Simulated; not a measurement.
# S2KCr, PBE: a self-consistent calculation at fixed positions

Program: an electronic-structure code (development build), plane waves with its own PAW datasets. The cell matches entry 1538538 of the Crystallography Open Database, at 1.046 times its volume per atom.

## Input

Lengths are in Å, energies in eV and positions fractional. Keys for the starting density, mixing and convergence are left out.

```yaml
crystal:
  lattice:
    - [3.672006, 0.0, 0.0]
    - [-1.836003, 3.180051, 0.0]
    - [0.0, -2.12003, 7.158615]
  atoms:
    - { symbol: S, position: [0.276, 0.552, 0.828] }
    - { symbol: S, position: [0.724, 0.448, 0.172] }
    - { symbol: K, position: [0.5, 1.0, 0.5] }
    - { symbol: Cr, position: [0.0, 0.0, 0.0] }
kpoints:
  mp_grid: { grid: [6, 6, 3], shift: [0.0, 0.5, 0.5] }
magnetization:
  spin_polarized: false
scf:
  occupations: { method: fermi_dirac }
  lower_state_search: "off"
hamiltonian:
  pseudopotentials: { kind: paw }
  xc: pbe
basis:
  ecutwfc: 420
```

## Result

- Free energy: -6722.1073 eV per cell, -1680.5268 eV per atom (its zero depends on the PAW datasets)
- Energy extrapolated to zero smearing: -6721.9957 eV per cell
- Valence electrons: 35
- k-points at the start of the run: 33
- Spin: not polarised

Electrons near each atom are the smooth valence density's integral over a sphere (radii in Å: S 1.32, K 1.40, Cr 1.40). The spheres may overlap, only waves up to 11 Å⁻¹ are summed, and the values aren't ionic charges.

| Atom | Electrons |
|---|---|
| S 1 | 5.37 |
| S 2 | 5.37 |
| K 3 | 7.87 |
| Cr 4 | 13.30 |

Long-wave Fourier components of the smooth valence density, as its integral over the cell times exp(-iG·r), in electrons:

| h k l | d, Å | Re | Im |
|---|---|---|---|
| 0 0 1 | 7.159 | 9.97 | 0.00 |
| 0 0 2 | 3.579 | 12.1 | 0.00 |
| 1 0 0 | 3.146 | 3.44 | 0.00 |
| 1 -1 0 | 3.146 | 3.44 | 0.00 |
| 0 1 -1 | 3.146 | 3.44 | 0.00 |
| 1 0 -1 | 3.049 | 9.40 | 0.00 |
| 1 -1 1 | 3.049 | 9.40 | 0.00 |
| 0 1 0 | 3.049 | 9.40 | 0.00 |
| 0 1 -2 | 2.736 | 16.9 | 0.00 |
| 1 0 1 | 2.736 | 16.9 | 0.00 |
| 1 -1 -1 | 2.736 | 16.9 | 0.00 |
| 1 0 -2 | 2.556 | 1.31 | 0.00 |
| 1 -1 2 | 2.556 | 1.31 | 0.00 |
| 0 1 1 | 2.556 | 1.31 | 0.00 |

This state isn't known to be the ground state.
